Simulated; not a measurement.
# Cr2F8Gd2, r2SCAN: a self-consistent calculation at fixed positions

Program: an electronic-structure code (development build), plane waves with its own PAW datasets. The cell is a known structure type with other elements put in, at an estimated volume. It was generated, and needn't be a real material.

## Input

Lengths are in Å, energies in eV and positions fractional. Keys for the starting density, mixing and convergence are left out.

```yaml
crystal:
  lattice:
    - [-3.859785, 3.859785, 3.378434]
    - [3.859785, -3.859785, 3.378434]
    - [3.859785, 3.859785, -3.378434]
  atoms:
    - { symbol: Cr, position: [0.625, 0.375, 0.25] }
    - { symbol: Cr, position: [0.375, 0.625, 0.75] }
    - { symbol: F, position: [0.636, 0.21, 0.426] }
    - { symbol: F, position: [0.21, 0.284, 0.574] }
    - { symbol: F, position: [0.284, 0.21, 0.074] }
    - { symbol: F, position: [0.21, 0.636, 0.926] }
    - { symbol: F, position: [0.364, 0.79, 0.574] }
    - { symbol: F, position: [0.79, 0.364, 0.074] }
    - { symbol: F, position: [0.716, 0.79, 0.926] }
    - { symbol: F, position: [0.79, 0.716, 0.426] }
    - { symbol: Gd, position: [0.875, 0.125, 0.75] }
    - { symbol: Gd, position: [0.125, 0.875, 0.25] }
kpoints:
  mp_grid: { grid: [4, 4, 4], shift: [0.0, 0.0, 0.0] }
magnetization:
  spin_polarized: false
scf:
  occupations: { method: fermi_dirac }
  lower_state_search: standard
hamiltonian:
  pseudopotentials: { kind: paw }
  xc: r2scan
basis:
  ecutwfc: 500
```

## Result

- Free energy: -31926.6439 eV per cell, -2660.5537 eV per atom (its zero depends on the PAW datasets)
- Energy extrapolated to zero smearing: -31926.5766 eV per cell
- Valence electrons: 120
- k-points at the start of the run: 36 (the crystal's symmetry wasn't imposed)
- Spin: not polarised

Electrons near each atom are the smooth valence density's integral over a sphere (radii in Å: Cr 1.40, F 0.96, Gd 1.40). The spheres may overlap, only waves up to 11 Å⁻¹ are summed, and the values aren't ionic charges.

| Atom | Electrons |
|---|---|
| Cr 1 | 15.43 |
| Cr 2 | 15.43 |
| F 3 | 6.81 |
| F 4 | 6.81 |
| F 5 | 6.81 |
| F 6 | 6.81 |
| F 7 | 6.81 |
| F 8 | 6.81 |
| F 9 | 6.81 |
| F 10 | 6.81 |
| Gd 11 | 15.80 |
| Gd 12 | 15.80 |

Long-wave Fourier components of the smooth valence density, as its integral over the cell times exp(-iG·r), in electrons:

| h k l | d, Å | Re | Im |
|---|---|---|---|
| 0 0 1 | 5.459 | -0.04 | 0.00 |
| 0 1 0 | 5.084 | -1.22 | 0.00 |
| 0 1 -1 | 5.084 | 1.22 | 0.00 |
| 1 0 0 | 5.084 | -1.24 | 0.00 |
| 1 0 -1 | 5.084 | -1.24 | 0.00 |
| 1 -1 1 | 3.860 | -56.4 | 0.00 |
| 1 -1 -1 | 3.860 | 56.4 | 0.00 |
| 0 1 1 | 3.074 | -11.2 | 0.00 |
| 0 1 -2 | 3.074 | 11.2 | 0.00 |
| 1 0 1 | 3.074 | 11.1 | 0.00 |
| 1 0 -2 | 3.074 | 11.1 | 0.00 |
| 1 -2 0 | 3.074 | 11.1 | 0.00 |
| 1 -2 1 | 3.074 | 11.1 | 0.00 |
| 2 -1 0 | 3.074 | 11.1 | 0.00 |

This state isn't known to be the ground state.
